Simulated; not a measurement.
# B2N3La3Ni2, a composed functional: a self-consistent calculation at fixed positions

Program: an electronic-structure code (development build), plane waves with its own PAW datasets. The cell is a known structure type with other elements put in, at an estimated volume. It was generated, and needn't be a real material.

## Input

Lengths are in Å, energies in eV and positions fractional. Keys for the starting density, mixing and convergence are left out.

```yaml
crystal:
  lattice:
    - [0.0, 3.632869, 0.0]
    - [3.632869, 0.0, 0.0]
    - [1.816434, 1.816434, -10.286383]
  atoms:
    - { symbol: B, position: [0.19767, 0.19767, 0.60466] }
    - { symbol: B, position: [0.80233, 0.80233, 0.39534] }
    - { symbol: "N", position: [0.11431, 0.11431, 0.77138] }
    - { symbol: "N", position: [0.88569, 0.88569, 0.22862] }
    - { symbol: La, position: [0.37306, 0.37306, 0.25388] }
    - { symbol: La, position: [0.62694, 0.62694, 0.74612] }
    - { symbol: "N", position: [0.5, 0.5, 0.0] }
    - { symbol: La, position: [0.0, 0.0, 0.0] }
    - { symbol: Ni, position: [0.25, 0.75, 0.5] }
    - { symbol: Ni, position: [0.75, 0.25, 0.5] }
kpoints:
  mp_grid: { grid: [3, 3, 1], shift: [0, 0, 0] }
magnetization:
  spin_polarized: false
scf:
  occupations: { method: fermi_dirac, width: 0.1152 }
hamiltonian:
  pseudopotentials: { kind: paw }
  xc: { exchange: pbe, correlation: pbe, exx: { coeff: 0.102 } }
basis:
  ecutwfc: 420
```

## Result

The hybrid ran on the mesh above. Its free energy and density were then corrected to a 5×5×2 mesh, by adding the change that a PBE run showed between the two meshes.

- Free energy: -31904.7642 eV per cell, -3190.4764 eV per atom (its zero depends on the PAW datasets)
- Valence electrons: 90
- k-points at the start of the run: 4
- Spin: not polarised

Electrons near each atom are the smooth valence density's integral over a sphere (radii in Å: B 1.15, N 1.02, La 1.40, Ni 1.38). The spheres may overlap, only waves up to 11 Å⁻¹ are summed, and the values aren't ionic charges.

| Atom | Electrons |
|---|---|
| B 1 | 2.96 |
| B 2 | 2.96 |
| N 3 | 4.92 |
| N 4 | 4.92 |
| La 5 | 8.38 |
| La 6 | 8.38 |
| N 7 | 4.78 |
| La 8 | 8.45 |
| Ni 9 | 18.18 |
| Ni 10 | 18.18 |

Long-wave Fourier components of the smooth valence density, as its integral over the cell times exp(-iG·r), in electrons:

| h k l | d, Å | Re | Im |
|---|---|---|---|
| 0 0 1 | 10.286 | -23.8 | 0.00 |
| 0 0 2 | 5.143 | 22.2 | 0.00 |
| 0 1 0 | 3.578 | 0.93 | 0.00 |
| 0 1 1 | 3.578 | 0.94 | 0.00 |
| 1 0 0 | 3.578 | 0.93 | 0.00 |
| 1 0 1 | 3.578 | 0.94 | 0.00 |
| 0 0 3 | 3.429 | -21.1 | 0.00 |
| 0 1 2 | 3.210 | 0.99 | 0.00 |
| 1 0 2 | 3.210 | 0.99 | 0.00 |
| 0 1 -1 | 3.210 | 0.99 | 0.00 |
| 1 0 -1 | 3.210 | 0.99 | 0.00 |
| 0 1 3 | 2.723 | 1.07 | 0.00 |
| 0 1 -2 | 2.723 | 1.07 | 0.00 |
| 1 0 3 | 2.723 | 1.07 | 0.00 |

This state isn't known to be the ground state.
